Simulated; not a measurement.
# C4O8, RPBE: a self-consistent calculation at fixed positions

Program: an electronic-structure code (development build), plane waves with its own PAW datasets. The cell matches entry 9007643 of the Crystallography Open Database, at 1.030 times its volume per atom.

## Input

Lengths are in Å, energies in eV and positions fractional. Keys for the starting density, mixing and convergence are left out.

```yaml
crystal:
  lattice:
    - [5.678886, 0.0, 0.0]
    - [0.0, 5.678886, 0.0]
    - [0.0, 0.0, 5.678886]
  atoms:
    - { symbol: C, position: [0.0, 0.0, 0.0] }
    - { symbol: C, position: [0.5, 0.0, 0.5] }
    - { symbol: C, position: [0.5, 0.5, 0.0] }
    - { symbol: C, position: [0.0, 0.5, 0.5] }
    - { symbol: O, position: [0.1185, 0.1185, 0.1185] }
    - { symbol: O, position: [0.3815, 0.8815, 0.6185] }
    - { symbol: O, position: [0.6185, 0.3815, 0.8815] }
    - { symbol: O, position: [0.8815, 0.6185, 0.3815] }
    - { symbol: O, position: [0.8815, 0.8815, 0.8815] }
    - { symbol: O, position: [0.6185, 0.1185, 0.3815] }
    - { symbol: O, position: [0.3815, 0.6185, 0.1185] }
    - { symbol: O, position: [0.1185, 0.3815, 0.6185] }
kpoints:
  mp_grid: { grid: [3, 3, 3], shift: [0.5, 0.5, 0.5] }
magnetization:
  spin_polarized: false
scf:
  occupations: { method: fermi_dirac }
  lower_state_search: "off"
hamiltonian:
  pseudopotentials: { kind: paw }
  xc: rpbe
basis:
  ecutwfc: 420
```

## Result

- Free energy: -5560.2728 eV per cell, -463.3561 eV per atom (its zero depends on the PAW datasets)
- Energy extrapolated to zero smearing: -5560.2728 eV per cell
- Valence electrons: 64
- k-points at the start of the run: 4
- Spin: not polarised

Electrons near each atom are the smooth valence density's integral over a sphere (radii in Å: C 1.06, O 0.95). The spheres may overlap, only waves up to 11 Å⁻¹ are summed, and the values aren't ionic charges.

| Atom | Electrons |
|---|---|
| C 1 | 5.99 |
| C 2 | 5.99 |
| C 3 | 5.99 |
| C 4 | 5.99 |
| O 5 | 6.00 |
| O 6 | 6.00 |
| O 7 | 6.00 |
| O 8 | 6.00 |
| O 9 | 6.00 |
| O 10 | 6.00 |
| O 11 | 6.00 |
| O 12 | 6.00 |

Long-wave Fourier components of the smooth valence density, as its integral over the cell times exp(-iG·r), in electrons:

| h k l | d, Å | Re | Im |
|---|---|---|---|
| 1 1 1 | 3.279 | 23.6 | 0.00 |
| 1 1 -1 | 3.279 | 23.6 | 0.00 |
| 1 -1 1 | 3.279 | 23.6 | 0.00 |
| 1 -1 -1 | 3.279 | 23.6 | 0.00 |
| 0 0 2 | 2.839 | 10.5 | 0.00 |
| 0 2 0 | 2.839 | 10.5 | 0.00 |
| 2 0 0 | 2.839 | 10.5 | 0.00 |
| 0 2 1 | 2.540 | -21.1 | 0.00 |
| 0 2 -1 | 2.540 | 21.1 | 0.00 |
| 1 0 2 | 2.540 | -21.1 | 0.00 |
| 1 0 -2 | 2.540 | 21.1 | 0.00 |
| 2 1 0 | 2.540 | -21.1 | 0.00 |
| 2 -1 0 | 2.540 | 21.1 | 0.00 |
| 1 2 1 | 2.318 | -14.3 | 0.00 |

This state isn't known to be the ground state.
